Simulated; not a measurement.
# O2LaAg3, a composed functional: a self-consistent calculation at fixed positions

Program: an electronic-structure code (development build), plane waves with its own PAW datasets. The cell is a known structure type with other elements put in, then strained and with its atoms displaced. It was generated, and needn't be a real material.

## Input

Lengths are in Å, energies in eV and positions fractional. Keys for the starting density, mixing and convergence are left out.

```yaml
crystal:
  lattice:
    - [2.664962, 4.547256, 0.006167]
    - [-2.689135, 4.561211, 0.003379]
    - [0.002265, 0.004477, 4.28246]
  atoms:
    - { symbol: O, position: [0.321379, 0.354621, 0.012693] }
    - { symbol: O, position: [0.670748, 0.676368, 0.995111] }
    - { symbol: La, position: [0.005825, 0.991208, 0.002018] }
    - { symbol: Ag, position: [0.511192, 0.48791, 0.499104] }
    - { symbol: Ag, position: [0.495693, 0.00133, 0.510277] }
    - { symbol: Ag, position: [0.994019, 0.519283, 0.495762] }
kpoints:
  mp_grid: { grid: [4, 4, 4], shift: [0.5, 0.0, 0.5] }
magnetization:
  spin_polarized: false
scf:
  occupations: { method: gaussian, width: 0.0354 }
  lower_state_search: "off"
hamiltonian:
  pseudopotentials: { kind: paw }
  xc: { exchange: { rpw86: 0.54, rpbe: 0.46 }, correlation: pbe }
basis:
  ecutwfc: 420
```

## Result

- Free energy: -30282.4726 eV per cell, -5047.0788 eV per atom (its zero depends on the PAW datasets)
- Energy extrapolated to zero smearing: -30282.4697 eV per cell
- Valence electrons: 80
- k-points at the start of the run: 32
- Spin: not polarised

Electrons near each atom are the smooth valence density's integral over a sphere (radii in Å: O 0.95, La 1.40, Ag 1.40). The spheres may overlap, only waves up to 11 Å⁻¹ are summed, and the values aren't ionic charges.

| Atom | Electrons |
|---|---|
| O 1 | 5.41 |
| O 2 | 5.41 |
| La 3 | 8.03 |
| Ag 4 | 18.13 |
| Ag 5 | 18.12 |
| Ag 6 | 18.13 |

Long-wave Fourier components of the smooth valence density, as its integral over the cell times exp(-iG·r), in electrons:

| h k l | d, Å | Re | Im |
|---|---|---|---|
| 0 1 0 | 4.626 | -14.6 | 1.51 |
| 1 0 0 | 4.605 | -13.9 | 0.91 |
| 1 1 0 | 4.554 | -14.5 | 1.64 |
| 0 0 1 | 4.282 | -29.1 | 0.16 |
| 0 1 1 | 3.143 | 11.9 | 1.61 |
| 0 1 -1 | 3.143 | 12.6 | -1.10 |
| 1 0 1 | 3.139 | 12.6 | -2.39 |
| 1 0 -1 | 3.133 | 13.4 | -0.25 |
| 1 1 1 | 3.123 | 12.8 | -1.04 |
| 1 1 -1 | 3.116 | 11.9 | 0.03 |
| 1 -1 0 | 2.677 | -0.26 | -3.23 |
| 1 2 0 | 2.647 | -0.55 | -4.50 |
| 2 1 0 | 2.635 | -0.23 | 1.36 |
| 0 2 0 | 2.313 | 28.9 | -0.21 |

This state isn't known to be the ground state.
